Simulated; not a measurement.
# GaTi5, r2SCAN: a self-consistent calculation at fixed positions

Program: an electronic-structure code (development build), plane waves with its own PAW datasets. The system is an isolated atom, molecule or cluster in a periodic box.

## Input

Lengths are in Å, energies in eV and positions fractional. Keys for the starting density, mixing and convergence are left out.

```yaml
crystal:
  lattice:
    - [14.559813, 0.0, 0.0]
    - [0.0, 12.953492, 0.0]
    - [0.0, 0.0, 13.499583]
  atoms:
    - { symbol: Ga, position: [0.49098847, 0.574892242, 0.464048606] }
    - { symbol: Ti, position: [0.553988514, 0.556525194, 0.639229124], spin: 1 }
    - { symbol: Ti, position: [0.511194848, 0.375980183, 0.534465704], spin: 1 }
    - { symbol: Ti, position: [0.384497183, 0.409673621, 0.360770876], spin: 1 }
    - { symbol: Ti, position: [0.334499925, 0.624019817, 0.364886069], spin: 1 }
    - { symbol: Ti, position: [0.665500075, 0.514364454, 0.423273289], spin: 1 }
kpoints:
  mp_grid: { grid: [1, 1, 1], shift: [0.0, 0.0, 0.0] }
magnetization:
  spin_polarized: true
scf:
  occupations: { method: fermi_dirac, width: 0.0118 }
hamiltonian:
  pseudopotentials: { kind: paw }
  xc: r2scan
total_charge: 1
basis:
  ecutwfc: 500
```

## Result

- Free energy: -16292.8772 eV per cell, -2715.4795 eV per atom (its zero depends on the PAW datasets)
- Energy extrapolated to zero smearing: -16292.8772 eV per cell
- Valence electrons: 72
- k-points at the start of the run: 1
- Spin: collinear
- Total spin moment of the cell: about 10.0 μB

Electrons near each atom are the smooth valence density's integral over a sphere (radii in Å: Ga 1.40, Ti 1.40). The spheres may overlap, only waves up to 11 Å⁻¹ are summed, and the values aren't ionic charges. The spin moments are the program's own, from other spheres that don't overlap.

| Atom | Electrons | Spin moment, μB |
|---|---|---|
| Ga 1 | 12.05 | -0.05 |
| Ti 2 | 10.62 | 1.79 |
| Ti 3 | 10.53 | -0.95 |
| Ti 4 | 10.53 | 2.03 |
| Ti 5 | 10.57 | 2.06 |
| Ti 6 | 10.50 | 1.92 |

Long-wave Fourier components of the smooth valence density, as its integral over the cell times exp(-iG·r), in electrons:

| h k l | d, Å | Re | Im |
|---|---|---|---|
| 1 0 0 | 14.560 | -55.5 | -3.69 |
| 0 0 1 | 13.500 | -56.3 | -14.2 |
| 0 1 0 | 12.954 | -59.6 | 4.51 |
| 1 0 1 | 9.899 | 32.8 | 5.91 |
| 1 0 -1 | 9.899 | 55.8 | -5.69 |
| 1 1 0 | 9.678 | 47.4 | -1.26 |
| 1 -1 0 | 9.678 | 44.5 | 1.85 |
| 0 1 1 | 9.347 | 48.4 | 8.46 |
| 0 1 -1 | 9.347 | 44.9 | -13.6 |
| 1 1 1 | 7.865 | -29.4 | -4.16 |
| 1 1 -1 | 7.865 | -45.8 | 9.25 |
| 1 -1 1 | 7.865 | -27.2 | -0.51 |
| 1 -1 -1 | 7.865 | -43.8 | 3.29 |
| 2 0 0 | 7.280 | 22.3 | 3.69 |

A later search on this cell and these settings reached a state 22 meV per atom lower, so the state above isn't the ground state.
